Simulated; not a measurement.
# BeCu, PBE with spin-orbit coupling: a self-consistent calculation at fixed positions

Program: an electronic-structure code (development build), plane waves with its own PAW datasets. The cell is strained, with displaced atoms. It was generated, and needn't be a real material.

## Input

Lengths are in Å, energies in eV and positions fractional. Keys for the starting density, mixing and convergence are left out.

```yaml
crystal:
  lattice:
    - [2.720262, 0.040464, 0.012358]
    - [0.040464, 2.716718, -0.007573]
    - [0.012358, -0.007573, 2.707173]
  atoms:
    - { symbol: Be, position: [0.96323, 0.997214, 0.005345] }
    - { symbol: Cu, position: [0.503773, 0.553584, 0.516508], spin: 1, spin_axis: [0.00456, -0.0028, 0.99999] }
kpoints:
  mp_grid: { grid: [7, 7, 7], shift: [0.5, 0.5, 0.5] }
magnetization:
  noncollinear: true
  spin_orbit: true
scf:
  occupations: { method: cold, width: 0.0868 }
hamiltonian:
  pseudopotentials: { kind: paw_fr }
  xc: pbe
basis:
  ecutwfc: 420
```

## Result

- Free energy: -6718.3859 eV per cell, -3359.1929 eV per atom (its zero depends on the PAW datasets)
- Energy extrapolated to zero smearing: -6718.3857 eV per cell
- Valence electrons: 21
- k-points at the start of the run: 343
- Spin: spinor wavefunctions, with every site's spin moment under 0.01 μB

Electrons near each atom are the smooth valence density's integral over a sphere (radii in Å: Be 1.31, Cu 1.40). The spheres may overlap, only waves up to 11 Å⁻¹ are summed, and the values aren't ionic charges.

| Atom | Electrons |
|---|---|
| Be 1 | 2.18 |
| Cu 2 | 18.96 |

Long-wave Fourier components of the smooth valence density, as the integral over the cell of the density times exp(-iG·r), in electrons:

| h k l | d, Å | Re | Im |
|---|---|---|---|
| 1 0 0 | 2.719 | -13.4 | 0.45 |
| 0 1 0 | 2.716 | -12.6 | 4.62 |
| 0 0 1 | 2.707 | -13.3 | 1.42 |
| 1 1 0 | 1.951 | 10.4 | -3.89 |
| 1 0 1 | 1.927 | 10.9 | -1.39 |
| 0 1 -1 | 1.923 | 10.7 | -2.52 |
| 0 1 1 | 1.912 | 9.84 | -4.63 |
| 1 0 -1 | 1.910 | 10.8 | 0.87 |
| 1 -1 0 | 1.894 | 10.3 | 3.32 |
| 1 1 1 | 1.585 | -8.21 | 4.08 |
| 1 1 -1 | 1.581 | -8.86 | 2.30 |
| 1 -1 1 | 1.559 | -8.82 | -1.87 |
| 1 -1 -1 | 1.544 | -8.16 | -3.60 |
| 2 0 0 | 1.360 | 7.49 | -0.38 |

This state isn't known to be the ground state.
